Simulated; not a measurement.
# Cu3BeSe4, a composed functional: a self-consistent calculation at fixed positions

Program: an electronic-structure code (development build), plane waves with its own PAW datasets. The cell is a known structure type with other elements put in, at an estimated volume. It was generated, and needn't be a real material.

## Input

Lengths are in Å, energies in eV and positions fractional. Keys for the starting density, mixing and convergence are left out.

```yaml
crystal:
  lattice:
    - [5.645163, 0.0, 0.0]
    - [0.0, 5.645163, 0.0]
    - [0.0, 0.0, 5.645163]
  atoms:
    - { symbol: Cu, position: [0.5, 0.0, 0.0] }
    - { symbol: Cu, position: [0.0, 0.5, 0.0] }
    - { symbol: Cu, position: [0.0, 0.0, 0.5] }
    - { symbol: Be, position: [0.0, 0.0, 0.0] }
    - { symbol: Se, position: [0.2372, 0.2372, 0.2372] }
    - { symbol: Se, position: [0.2372, 0.7628, 0.7628] }
    - { symbol: Se, position: [0.7628, 0.7628, 0.2372] }
    - { symbol: Se, position: [0.7628, 0.2372, 0.7628] }
kpoints:
  mp_grid: { grid: [2, 2, 2], shift: [0, 0, 0] }
magnetization:
  spin_polarized: false
scf:
  occupations: { method: fermi_dirac }
hamiltonian:
  pseudopotentials: { kind: paw }
  xc:
    exchange: pbe
    correlation: pbe
    exx: { coeff: 0.417, omega: 0.318 }
basis:
  ecutwfc: 420
```

## Result

The hybrid ran on the mesh above. Its free energy and density were then corrected to a 3×3×3 mesh, by adding the change that a PBE run showed between the two meshes.

- Free energy: -41851.1179 eV per cell, -5231.3897 eV per atom (its zero depends on the PAW datasets)
- Valence electrons: 123
- k-points at the start of the run: 4
- Spin: not polarised

Electrons near each atom are the smooth valence density's integral over a sphere (radii in Å: Cu 1.40, Be 1.31, Se 1.40). The spheres may overlap, only waves up to 11 Å⁻¹ are summed, and the values aren't ionic charges.

| Atom | Electrons |
|---|---|
| Cu 1 | 18.60 |
| Cu 2 | 18.60 |
| Cu 3 | 18.60 |
| Be 4 | 1.93 |
| Se 5 | 15.03 |
| Se 6 | 15.03 |
| Se 7 | 15.03 |
| Se 8 | 15.03 |

Long-wave Fourier components of the smooth valence density, as its integral over the cell times exp(-iG·r), in electrons:

| h k l | d, Å | Re | Im |
|---|---|---|---|
| 0 0 1 | 5.645 | 23.3 | 0.00 |
| 0 1 0 | 5.645 | 23.3 | 0.00 |
| 1 0 0 | 5.645 | 23.3 | 0.00 |
| 0 1 1 | 3.992 | -14.9 | 0.00 |
| 0 1 -1 | 3.992 | -14.9 | 0.00 |
| 1 0 1 | 3.992 | -14.9 | 0.00 |
| 1 0 -1 | 3.992 | -14.9 | 0.00 |
| 1 1 0 | 3.992 | -14.9 | 0.00 |
| 1 -1 0 | 3.992 | -14.9 | 0.00 |
| 1 1 1 | 3.259 | -44.7 | 45.2 |
| 1 1 -1 | 3.259 | -44.7 | -45.2 |
| 1 -1 1 | 3.259 | -44.7 | -45.2 |
| 1 -1 -1 | 3.259 | -44.7 | 45.2 |
| 0 0 2 | 2.823 | 1.94 | 0.00 |

This state isn't known to be the ground state.
